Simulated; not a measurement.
# Pb2O8N2F2Pr3Sb, PBE: a self-consistent calculation at fixed positions

Program: an electronic-structure code (development build), plane waves with its own PAW datasets. The cell is a stack of two films. It was generated, and needn't be a real material.

## Input

Lengths are in Å, energies in eV and positions fractional. Keys for the starting density, mixing and convergence are left out.

```yaml
crystal:
  lattice:
    - [5.074766, -0.040997, -0.003283]
    - [-0.039943, 5.103222, -0.035485]
    - [-0.008369, -0.092851, 12.786564]
  atoms:
    - { symbol: Pb, position: [0.340728, 0.341876, 0.373269] }
    - { symbol: Pb, position: [0.334001, 0.855505, 0.065828] }
    - { symbol: O, position: [0.853066, 0.50028, 0.378321] }
    - { symbol: O, position: [0.847679, 0.021822, 0.070821] }
    - { symbol: O, position: [0.628482, 0.830346, 0.291052] }
    - { symbol: O, position: [0.044049, 0.343324, 0.14822] }
    - { symbol: O, position: [0.046931, 0.856143, 0.295262] }
    - { symbol: O, position: [0.636841, 0.317151, 0.146556] }
    - { symbol: "N", position: [0.858452, 0.738259, 0.325453] }
    - { symbol: "N", position: [0.862487, 0.215794, 0.123925] }
    - { symbol: F, position: [0.08055, 0.118238, 0.510969] }
    - { symbol: F, position: [0.599856, 0.127761, 0.504992] }
    - { symbol: O, position: [0.347222, 0.645112, 0.506196] }
    - { symbol: Pr, position: [0.646951, 0.620899, 0.705413] }
    - { symbol: Pr, position: [0.661176, 0.103951, 0.895143] }
    - { symbol: Pr, position: [0.149663, 0.10202, 0.697919] }
    - { symbol: Sb, position: [0.134687, 0.583219, 0.89346] }
    - { symbol: O, position: [0.656275, 0.088331, 0.705631] }
kpoints:
  mp_grid: { grid: [4, 4, 2], shift: [0.0, 0.5, 0.0] }
magnetization:
  spin_polarized: false
scf:
  occupations: { method: fermi_dirac }
  lower_state_search: "off"
hamiltonian:
  pseudopotentials: { kind: paw }
  xc: pbe
basis:
  ecutwfc: 420
```

## Result

- Free energy: -58012.9504 eV per cell, -3222.9417 eV per atom (its zero depends on the PAW datasets)
- Energy extrapolated to zero smearing: -58012.2062 eV per cell
- Valence electrons: 154
- k-points at the start of the run: 16
- Spin: not polarised

Electrons near each atom are the smooth valence density's integral over a sphere (radii in Å: Pb 1.40, O 0.95, N 1.02, F 0.96, Pr 1.40, Sb 1.40). The spheres may overlap, only waves up to 11 Å⁻¹ are summed, and the values aren't ionic charges.

| Atom | Electrons |
|---|---|
| Pb 1 | 11.78 |
| Pb 2 | 11.93 |
| O 3 | 5.67 |
| O 4 | 6.17 |
| O 5 | 5.77 |
| O 6 | 6.17 |
| O 7 | 6.08 |
| O 8 | 5.88 |
| N 9 | 6.29 |
| N 10 | 7.24 |
| F 11 | 6.61 |
| F 12 | 6.58 |
| O 13 | 5.33 |
| Pr 14 | 10.38 |
| Pr 15 | 10.50 |
| Pr 16 | 10.36 |
| Sb 17 | 13.16 |
| O 18 | 5.60 |

Long-wave Fourier components of the smooth valence density, as its integral over the cell times exp(-iG·r), in electrons:

| h k l | d, Å | Re | Im |
|---|---|---|---|
| 0 0 1 | 12.786 | 1.23 | -3.73 |
| 0 0 2 | 6.393 | -0.91 | 5.11 |
| 0 1 0 | 5.102 | 10.2 | -7.90 |
| 1 0 0 | 5.074 | 0.39 | 0.82 |
| 0 1 -1 | 4.762 | 3.87 | 2.12 |
| 1 0 -1 | 4.719 | 5.58 | 7.11 |
| 0 1 1 | 4.716 | 4.72 | 10.7 |
| 1 0 1 | 4.714 | 7.39 | -2.71 |
| 0 0 3 | 4.262 | 4.52 | -16.9 |
| 0 1 -2 | 4.016 | 14.2 | 13.7 |
| 1 0 -2 | 3.977 | -8.83 | -16.8 |
| 1 0 2 | 3.972 | 2.55 | -12.1 |
| 0 1 2 | 3.961 | -4.22 | -23.7 |
| 1 -1 0 | 3.627 | -9.44 | 9.71 |

This state isn't known to be the ground state.
